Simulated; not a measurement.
# N2In2, PBE: a self-consistent calculation at fixed positions

Program: an electronic-structure code (development build), plane waves with its own PAW datasets. The cell is a known structure type with other elements put in, then strained and with its atoms displaced. It was generated, and needn't be a real material.

## Input

Lengths are in Å, energies in eV and positions fractional. Keys for the starting density, mixing and convergence are left out.

```yaml
crystal:
  lattice:
    - [2.047977, 3.546954, -0.013528]
    - [-2.065265, 3.556936, -0.008151]
    - [-0.006881, -0.01602, 5.239267]
  atoms:
    - { symbol: "N", position: [0.00649, 0.006957, 0.998958] }
    - { symbol: "N", position: [0.025751, 0.024511, 0.514412] }
    - { symbol: In, position: [0.309442, 0.356381, 0.256487] }
    - { symbol: In, position: [0.658009, 0.662139, 0.745106] }
kpoints:
  mp_grid: { grid: [5, 5, 4], shift: [0.5, 0.5, 0.0] }
magnetization:
  spin_polarized: false
scf:
  occupations: { method: fermi_dirac }
  lower_state_search: "off"
hamiltonian:
  pseudopotentials: { kind: paw }
  xc: pbe
basis:
  ecutwfc: 420
```

## Result

- Free energy: -11958.6911 eV per cell, -2989.6728 eV per atom (its zero depends on the PAW datasets)
- Energy extrapolated to zero smearing: -11958.6722 eV per cell
- Valence electrons: 36
- k-points at the start of the run: 51
- Spin: not polarised

Electrons near each atom are the smooth valence density's integral over a sphere (radii in Å: N 1.02, In 1.40). The spheres may overlap, only waves up to 11 Å⁻¹ are summed, and the values aren't ionic charges.

| Atom | Electrons |
|---|---|
| N 1 | 4.34 |
| N 2 | 4.37 |
| In 3 | 11.17 |
| In 4 | 11.17 |

Long-wave Fourier components of the smooth valence density, as the integral over the cell of the density times exp(-iG·r), in electrons:

| h k l | d, Å | Re | Im |
|---|---|---|---|
| 0 0 1 | 5.239 | -0.72 | 0.43 |
| 0 1 0 | 3.567 | -2.23 | -0.18 |
| 1 0 0 | 3.552 | -0.25 | -1.57 |
| 1 1 0 | 3.552 | -0.58 | -1.84 |
| 0 1 -1 | 2.950 | 12.4 | -0.61 |
| 1 1 -1 | 2.948 | -12.8 | -0.17 |
| 0 1 1 | 2.947 | -11.7 | 1.42 |
| 1 0 -1 | 2.947 | 13.3 | 1.51 |
| 1 0 1 | 2.933 | -12.7 | -0.53 |
| 1 1 1 | 2.932 | 13.5 | 1.54 |
| 0 0 2 | 2.620 | -7.31 | -0.37 |
| 1 1 -2 | 2.114 | 9.75 | -0.20 |
| 1 0 -2 | 2.114 | 8.34 | 0.37 |
| 0 1 -2 | 2.112 | 9.59 | -0.33 |

This state isn't known to be the ground state.
